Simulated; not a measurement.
# Cl2Y2, Hartree-Fock: a self-consistent calculation at fixed positions

Program: an electronic-structure code (development build), plane waves with its own PAW datasets. The cell is strained, with displaced atoms. It was generated, and needn't be a real material.

## Input

Lengths are in Å, energies in eV and positions fractional. Keys for the starting density, mixing and convergence are left out.

```yaml
crystal:
  lattice:
    - [3.88719, -0.030022, -0.005184]
    - [-1.969595, 3.363544, 0.020866]
    - [0.004658, -2.180755, 9.349592]
  atoms:
    - { symbol: Cl, position: [0.383903, 0.777283, 0.175168] }
    - { symbol: Cl, position: [0.643216, 0.246304, 0.837764] }
    - { symbol: "Y", position: [0.217778, 0.431766, 0.649005] }
    - { symbol: "Y", position: [0.807418, 0.564695, 0.363623] }
kpoints:
  mp_grid: { grid: [4, 4, 1], shift: [0, 0, 0] }
magnetization:
  spin_polarized: false
scf:
  occupations: { method: fermi_dirac }
hamiltonian:
  pseudopotentials: { kind: paw }
  xc: hf
basis:
  ecutwfc: 420
```

## Result

The hybrid ran on the mesh above. Its free energy and density were then corrected to a 5×6×2 mesh, by adding the change that a PBE run showed between the two meshes.

- Free energy: -9746.1452 eV per cell, -2436.5363 eV per atom (its zero depends on the PAW datasets)
- Valence electrons: 36
- k-points at the start of the run: 10
- Spin: not polarised

Electrons near each atom are the smooth valence density's integral over a sphere (radii in Å: Cl 1.28, Y 1.40). The spheres may overlap, only waves up to 11 Å⁻¹ are summed, and the values aren't ionic charges.

| Atom | Electrons |
|---|---|
| Cl 1 | 6.30 |
| Cl 2 | 6.30 |
| Y 3 | 8.61 |
| Y 4 | 8.61 |

Long-wave Fourier components of the smooth valence density, as its integral over the cell times exp(-iG·r), in electrons:

| h k l | d, Å | Re | Im |
|---|---|---|---|
| 0 0 1 | 9.361 | -5.98 | 0.23 |
| 0 0 2 | 4.681 | -8.50 | 0.69 |
| 1 -1 0 | 3.363 | -4.57 | -0.09 |
| 0 1 -1 | 3.320 | -3.37 | 0.38 |
| 1 0 0 | 3.317 | -1.96 | 0.19 |
| 1 -1 1 | 3.284 | -8.54 | 1.21 |
| 0 1 0 | 3.265 | -9.60 | -0.17 |
| 1 0 -1 | 3.246 | -8.06 | 0.31 |
| 0 0 3 | 3.120 | 2.15 | -0.24 |
| 1 -1 -1 | 3.058 | 0.09 | -0.56 |
| 1 0 1 | 3.019 | -1.40 | 0.22 |
| 0 1 -2 | 3.009 | -0.68 | 0.49 |
| 0 1 1 | 2.890 | 14.8 | -0.97 |
| 1 -1 2 | 2.889 | 15.3 | -2.12 |

This state isn't known to be the ground state.
